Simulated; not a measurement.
# V2Cr4O6, RPBE: a self-consistent calculation at fixed positions

Program: an electronic-structure code (development build), plane waves with its own PAW datasets. The cell is a known structure type with other elements put in, at an estimated volume. It was generated, and needn't be a real material.

## Input

Lengths are in Å, energies in eV and positions fractional. Keys for the starting density, mixing and convergence are left out.

```yaml
crystal:
  lattice:
    - [9.34190202, 0.0, 0.0]
    - [0.0, 3.9519272, 0.0]
    - [0.0, 0.0, 3.1753627]
  atoms:
    - { symbol: V, position: [0.25, 0.25, 0.3432] }
    - { symbol: V, position: [0.75, 0.75, 0.6568] }
    - { symbol: Cr, position: [0.0843, 0.75, 0.8067] }
    - { symbol: Cr, position: [0.4157, 0.75, 0.8067] }
    - { symbol: Cr, position: [0.5843, 0.25, 0.1933] }
    - { symbol: Cr, position: [0.9157, 0.25, 0.1933] }
    - { symbol: O, position: [0.25, 0.75, 0.437] }
    - { symbol: O, position: [0.75, 0.25, 0.563] }
    - { symbol: O, position: [0.09, 0.25, 0.866] }
    - { symbol: O, position: [0.41, 0.25, 0.866] }
    - { symbol: O, position: [0.59, 0.75, 0.134] }
    - { symbol: O, position: [0.91, 0.75, 0.134] }
kpoints:
  mp_grid: { grid: [2, 5, 6], shift: [0.0, 0.0, 0.5] }
magnetization:
  spin_polarized: false
scf:
  occupations: { method: fermi_dirac, width: 0.0951 }
  lower_state_search: "off"
hamiltonian:
  pseudopotentials: { kind: paw }
  xc: rpbe
basis:
  ecutwfc: 420
```

## Result

- Free energy: -22773.6201 eV per cell, -1897.8017 eV per atom (its zero depends on the PAW datasets)
- Energy extrapolated to zero smearing: -22773.3284 eV per cell
- Valence electrons: 118
- k-points at the start of the run: 18
- Spin: not polarised

Electrons near each atom are the smooth valence density's integral over a sphere (radii in Å: V 1.40, Cr 1.40, O 0.95). The spheres may overlap, only waves up to 11 Å⁻¹ are summed, and the values aren't ionic charges.

| Atom | Electrons |
|---|---|
| V 1 | 12.56 |
| V 2 | 12.56 |
| Cr 3 | 14.03 |
| Cr 4 | 14.03 |
| Cr 5 | 14.03 |
| Cr 6 | 14.03 |
| O 7 | 5.82 |
| O 8 | 5.82 |
| O 9 | 5.79 |
| O 10 | 5.79 |
| O 11 | 5.79 |
| O 12 | 5.79 |

Long-wave Fourier components of the smooth valence density, as its integral over the cell times exp(-iG·r), in electrons:

| h k l | d, Å | Re | Im |
|---|---|---|---|
| 2 0 0 | 4.671 | 0.13 | 0.00 |
| 1 1 0 | 3.640 | 1.74 | 0.00 |
| 1 -1 0 | 3.640 | -1.74 | 0.00 |
| 0 0 1 | 3.175 | 7.65 | 0.00 |
| 1 0 1 | 3.006 | 7.45 | 0.00 |
| 1 0 -1 | 3.006 | -7.45 | 0.00 |
| 2 0 1 | 2.626 | 26.0 | 0.00 |
| 2 0 -1 | 2.626 | 26.0 | 0.00 |
| 0 1 1 | 2.475 | -28.1 | 0.00 |
| 0 1 -1 | 2.475 | 28.1 | 0.00 |
| 3 1 0 | 2.446 | 23.8 | 0.00 |
| 3 -1 0 | 2.446 | -23.8 | 0.00 |
| 1 1 1 | 2.393 | 1.07 | 0.00 |
| 1 1 -1 | 2.393 | 1.07 | 0.00 |

This state isn't known to be the ground state.
